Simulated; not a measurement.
# Sr4Ge2Cd8, r2SCAN: a self-consistent calculation at fixed positions

Program: an electronic-structure code (development build), plane waves with its own PAW datasets. The cell is a slab in vacuum. It was generated, and needn't be a real material.

## Input

Lengths are in Å, energies in eV and positions fractional. Keys for the starting density, mixing and convergence are left out.

```yaml
crystal:
  lattice:
    - [6.770564, 0.0, 0.0]
    - [-2.854252, -8.392692, 0.0]
    - [0.0, 0.0, 22.33136891]
  atoms:
    - { symbol: Sr, position: [0.27953, 0.076157, 0.38550553] }
    - { symbol: Sr, position: [0.715316, 0.924731, 0.53947743] }
    - { symbol: Sr, position: [0.206304, 0.533088, 0.39149928] }
    - { symbol: Sr, position: [0.755095, 0.440791, 0.53786556] }
    - { symbol: Ge, position: [0.803949, 0.718577, 0.3842678] }
    - { symbol: Ge, position: [0.193251, 0.289935, 0.53543251] }
    - { symbol: Cd, position: [0.668529, 0.470683, 0.3806305] }
    - { symbol: Cd, position: [0.327457, 0.540273, 0.53382435] }
    - { symbol: Cd, position: [0.986821, 0.221598, 0.45179675] }
    - { symbol: Cd, position: [0.99379, 0.776912, 0.61040938] }
    - { symbol: Cd, position: [0.015833, 0.773181, 0.46782396] }
    - { symbol: Cd, position: [0.982056, 0.215046, 0.61936951] }
    - { symbol: Cd, position: [0.570796, 0.866942, 0.38330083] }
    - { symbol: Cd, position: [0.398797, 0.112187, 0.53399172] }
kpoints:
  mp_grid: { grid: [3, 2, 1], shift: [0.0, 0.0, 0.0] }
magnetization:
  spin_polarized: false
scf:
  occupations: { method: methfessel_paxton, width: 0.1618 }
  lower_state_search: "off"
hamiltonian:
  pseudopotentials: { kind: paw }
  xc: r2scan
efield:
  axis: 3
  dipole_correction: true
basis:
  ecutwfc: 500
```

## Result

- Free energy: -88963.8169 eV per cell, -6354.5583 eV per atom (its zero depends on the PAW datasets)
- Energy extrapolated to zero smearing: -88963.8166 eV per cell
- Valence electrons: 228
- k-points at the start of the run: 4
- Spin: not polarised

Electrons near each atom are the smooth valence density's integral over a sphere (radii in Å: Sr 1.40, Ge 1.40, Cd 1.40). The spheres may overlap, only waves up to 11 Å⁻¹ are summed, and the values aren't ionic charges.

| Atom | Electrons |
|---|---|
| Sr 1 | 8.00 |
| Sr 2 | 8.04 |
| Sr 3 | 8.02 |
| Sr 4 | 8.01 |
| Ge 5 | 13.64 |
| Ge 6 | 13.85 |
| Cd 7 | 19.06 |
| Cd 8 | 19.06 |
| Cd 9 | 18.96 |
| Cd 10 | 18.65 |
| Cd 11 | 18.91 |
| Cd 12 | 18.83 |
| Cd 13 | 18.87 |
| Cd 14 | 18.85 |

Long-wave Fourier components of the smooth valence density, as its integral over the cell times exp(-iG·r), in electrons:

| h k l | d, Å | Re | Im |
|---|---|---|---|
| 0 0 1 | 22.331 | -194 | -16.2 |
| 0 0 2 | 11.166 | 111 | 20.2 |
| 0 1 0 | 8.393 | -3.37 | 2.04 |
| 0 1 1 | 7.856 | 20.0 | 9.68 |
| 0 1 -1 | 7.856 | -14.3 | -6.18 |
| 0 0 3 | 7.444 | -20.1 | -8.13 |
| 0 1 2 | 6.709 | -27.2 | -21.0 |
| 0 1 -2 | 6.709 | 23.8 | -0.79 |
| 1 0 0 | 6.410 | 31.6 | -0.05 |
| 1 0 1 | 6.161 | -10.3 | 30.4 |
| 1 0 -1 | 6.161 | -44.0 | -18.0 |
| 1 -1 0 | 6.135 | 27.6 | 1.05 |
| 1 -1 1 | 5.916 | -28.9 | -3.62 |
| 1 -1 -1 | 5.916 | -17.1 | 0.15 |

This state isn't known to be the ground state.
